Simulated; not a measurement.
# Sr2NBr, PBE: a self-consistent calculation at fixed positions

Program: an electronic-structure code (development build), plane waves with its own PAW datasets. The cell is strained, with displaced atoms. It was generated, and needn't be a real material.

## Input

Lengths are in Å, energies in eV and positions fractional. Keys for the starting density, mixing and convergence are left out.

```yaml
crystal:
  lattice:
    - [3.827749, -0.010701, 0.020126]
    - [-1.923142, 3.355229, 0.003367]
    - [0.043433, -2.204542, 7.042067]
  atoms:
    - { symbol: Sr, position: [0.246061, 0.431451, 0.676789] }
    - { symbol: Sr, position: [0.783183, 0.528152, 0.320486] }
    - { symbol: "N", position: [0.476017, 0.983154, 0.496496] }
    - { symbol: Br, position: [0.004535, 0.008792, 0.004145] }
kpoints:
  mp_grid: { grid: [6, 6, 3], shift: [0.5, 0.0, 0.0] }
magnetization:
  spin_polarized: false
scf:
  occupations: { method: fermi_dirac }
  lower_state_search: "off"
hamiltonian:
  pseudopotentials: { kind: paw }
  xc: pbe
basis:
  ecutwfc: 420
```

## Result

- Free energy: -10260.5143 eV per cell, -2565.1286 eV per atom (its zero depends on the PAW datasets)
- Energy extrapolated to zero smearing: -10260.5143 eV per cell
- Valence electrons: 32
- k-points at the start of the run: 54
- Spin: not polarised

Electrons near each atom are the smooth valence density's integral over a sphere (radii in Å: Sr 1.40, N 1.02, Br 1.40). The spheres may overlap, only waves up to 11 Å⁻¹ are summed, and the values aren't ionic charges.

| Atom | Electrons |
|---|---|
| Sr 1 | 8.20 |
| Sr 2 | 8.21 |
| N 3 | 4.76 |
| Br 4 | 6.17 |

Long-wave Fourier components of the smooth valence density, as the integral over the cell of the density times exp(-iG·r), in electrons:

| h k l | d, Å | Re | Im |
|---|---|---|---|
| 0 0 1 | 7.051 | -6.26 | -0.34 |
| 0 0 2 | 3.525 | 0.95 | -0.14 |
| 0 1 -1 | 3.304 | 1.01 | -0.26 |
| 1 -1 0 | 3.288 | 1.33 | -0.51 |
| 1 0 0 | 3.282 | 0.70 | -0.81 |
| 0 1 0 | 3.201 | -2.52 | -1.00 |
| 1 -1 1 | 3.182 | -2.47 | 2.27 |
| 1 0 -1 | 3.152 | -2.45 | 1.41 |
| 1 0 1 | 2.826 | 13.3 | -0.14 |
| 0 1 -2 | 2.819 | 13.1 | 0.99 |
| 1 -1 -1 | 2.812 | 12.7 | -1.32 |
| 0 1 1 | 2.637 | 4.44 | 0.16 |
| 1 -1 2 | 2.624 | 4.11 | -1.33 |
| 1 0 -2 | 2.593 | 4.47 | -0.85 |

This state isn't known to be the ground state.
